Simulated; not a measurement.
# Ni4Ho2Si4, PBE: a self-consistent calculation at fixed positions

Program: an electronic-structure code (development build), plane waves with its own PAW datasets. The cell is strained, with displaced atoms. It was generated, and needn't be a real material.

## Input

Lengths are in Å, energies in eV and positions fractional. Keys for the starting density, mixing and convergence are left out.

```yaml
crystal:
  lattice:
    - [-2.01299, 1.918886, 4.739457]
    - [4.037575, 0.00937, 0.00092]
    - [2.03173, 5.906409, -4.79361]
  atoms:
    - { symbol: Ni, position: [0.115644, 0.247295, 0.623481] }
    - { symbol: Ni, position: [0.623135, 0.232911, 0.115466] }
    - { symbol: Ni, position: [0.400303, 0.772815, 0.885078] }
    - { symbol: Ni, position: [0.847352, 0.754525, 0.375798] }
    - { symbol: Ho, position: [0.967686, 0.993226, 0.008378] }
    - { symbol: Ho, position: [0.521476, 0.912616, 0.502422] }
    - { symbol: Si, position: [0.046905, 0.310052, 0.317034] }
    - { symbol: Si, position: [0.549969, 0.408575, 0.76987] }
    - { symbol: Si, position: [0.49059, 0.618576, 0.227569] }
    - { symbol: Si, position: [0.969521, 0.567926, 0.723706] }
kpoints:
  mp_grid: { grid: [4, 5, 3], shift: [0.0, 0.0, 0.5] }
magnetization:
  spin_polarized: false
scf:
  occupations: { method: fermi_dirac }
  lower_state_search: "off"
hamiltonian:
  pseudopotentials: { kind: paw }
  xc: pbe
basis:
  ecutwfc: 420
```

## Result

- Free energy: -48540.4702 eV per cell, -4854.0470 eV per atom (its zero depends on the PAW datasets)
- Energy extrapolated to zero smearing: -48539.7607 eV per cell
- Valence electrons: 130
- k-points at the start of the run: 31
- Spin: not polarised

Electrons near each atom are the smooth valence density's integral over a sphere (radii in Å: Ni 1.38, Ho 1.40, Si 1.40). The spheres may overlap, only waves up to 11 Å⁻¹ are summed, and the values aren't ionic charges.

| Atom | Electrons |
|---|---|
| Ni 1 | 18.06 |
| Ni 2 | 17.91 |
| Ni 3 | 17.88 |
| Ni 4 | 18.37 |
| Ho 5 | 19.02 |
| Ho 6 | 19.16 |
| Si 7 | 3.83 |
| Si 8 | 3.87 |
| Si 9 | 4.43 |
| Si 10 | 3.88 |

Long-wave Fourier components of the smooth valence density, as the integral over the cell of the density times exp(-iG·r), in electrons:

| h k l | d, Å | Re | Im |
|---|---|---|---|
| 0 0 1 | 7.271 | 0.22 | -0.55 |
| 1 0 0 | 4.892 | -3.55 | 10.6 |
| 1 0 -1 | 4.753 | -29.8 | 0.90 |
| 0 1 0 | 3.717 | 27.9 | 8.02 |
| 1 -1 -1 | 3.716 | 16.9 | -5.64 |
| 0 0 2 | 3.636 | 28.4 | -1.39 |
| 1 0 1 | 3.600 | 24.6 | 0.93 |
| 0 1 1 | 3.529 | 5.79 | -8.17 |
| 1 -1 0 | 3.515 | 4.57 | 16.5 |
| 1 0 -2 | 3.439 | 0.17 | 8.91 |
| 1 -1 -2 | 3.135 | 1.09 | 8.99 |
| 0 1 -1 | 3.127 | 3.18 | -5.07 |
| 0 1 2 | 2.816 | -24.5 | 6.31 |
| 1 -1 1 | 2.803 | -26.8 | -9.74 |

This state isn't known to be the ground state. Spin polarisation was switched off, and a magnetic state may lie much lower.
